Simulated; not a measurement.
# ClLuO4Bi2, B3LYP: a self-consistent calculation at fixed positions

Program: an electronic-structure code (development build), plane waves with its own PAW datasets. The cell is a known structure type with other elements put in, at an estimated volume, with no exact symmetry. It was generated, and needn't be a real material.

## Input

Lengths are in Å, energies in eV and positions fractional. Keys for the starting density, mixing and convergence are left out.

```yaml
crystal:
  lattice:
    - [3.60787821, 0.06022328, -0.0096021]
    - [0.06022328, 3.69469839, -0.00378841]
    - [-0.02224114, -0.00877458, 8.70756162]
  atoms:
    - { symbol: Cl, position: [0.032249, 0.040016, 0.488297] }
    - { symbol: Lu, position: [0.994574, 0.04427, 0.998629] }
    - { symbol: O, position: [0.453272, 0.027575, 0.854773] }
    - { symbol: O, position: [0.978836, 0.491117, 0.852619] }
    - { symbol: O, position: [0.5657, 0.997699, 0.16121] }
    - { symbol: O, position: [0.995061, 0.515467, 0.148858] }
    - { symbol: Bi, position: [0.487093, 0.450417, 0.71787] }
    - { symbol: Bi, position: [0.482263, 0.509173, 0.285027] }
kpoints:
  mp_grid: { grid: [4, 3, 1], shift: [0, 0, 0] }
magnetization:
  spin_polarized: false
scf:
  occupations: { method: gaussian, width: 0.2779 }
hamiltonian:
  pseudopotentials: { kind: paw }
  xc: b3lyp
basis:
  ecutwfc: 420
```

## Result

The hybrid ran on the mesh above. Its free energy and density were then corrected to a 5×5×2 mesh, by adding the change that a BLYP run showed between the two meshes.

- Free energy: -42934.6468 eV per cell, -5366.8308 eV per atom (its zero depends on the PAW datasets)
- Valence electrons: 86
- k-points at the start of the run: 7
- Spin: not polarised

Electrons near each atom are the smooth valence density's integral over a sphere (radii in Å: Cl 1.28, Lu 1.40, O 0.95, Bi 1.40). The spheres may overlap, only waves up to 11 Å⁻¹ are summed, and the values aren't ionic charges.

| Atom | Electrons |
|---|---|
| Cl 1 | 6.30 |
| Lu 2 | 23.37 |
| O 3 | 5.90 |
| O 4 | 5.87 |
| O 5 | 5.85 |
| O 6 | 5.85 |
| Bi 7 | 12.99 |
| Bi 8 | 12.93 |

Long-wave Fourier components of the smooth valence density, as its integral over the cell times exp(-iG·r), in electrons:

| h k l | d, Å | Re | Im |
|---|---|---|---|
| 0 0 1 | 8.707 | 25.1 | -0.63 |
| 0 0 2 | 4.354 | -0.52 | 1.85 |
| 0 1 0 | 3.693 | 4.35 | -9.28 |
| 1 0 0 | 3.606 | 5.43 | -0.63 |
| 0 1 -1 | 3.402 | 12.8 | -3.86 |
| 0 1 1 | 3.398 | 21.6 | -4.09 |
| 1 0 -1 | 3.338 | 16.6 | 2.59 |
| 1 0 1 | 3.326 | 20.7 | 2.31 |
| 0 0 3 | 2.902 | 5.63 | 0.88 |
| 0 1 -2 | 2.819 | 31.0 | -4.17 |
| 0 1 2 | 2.814 | 32.1 | -3.04 |
| 1 0 -2 | 2.784 | 30.5 | 0.51 |
| 1 0 2 | 2.770 | 35.4 | 0.56 |
| 1 1 0 | 2.624 | 14.7 | -1.57 |

This state isn't known to be the ground state.
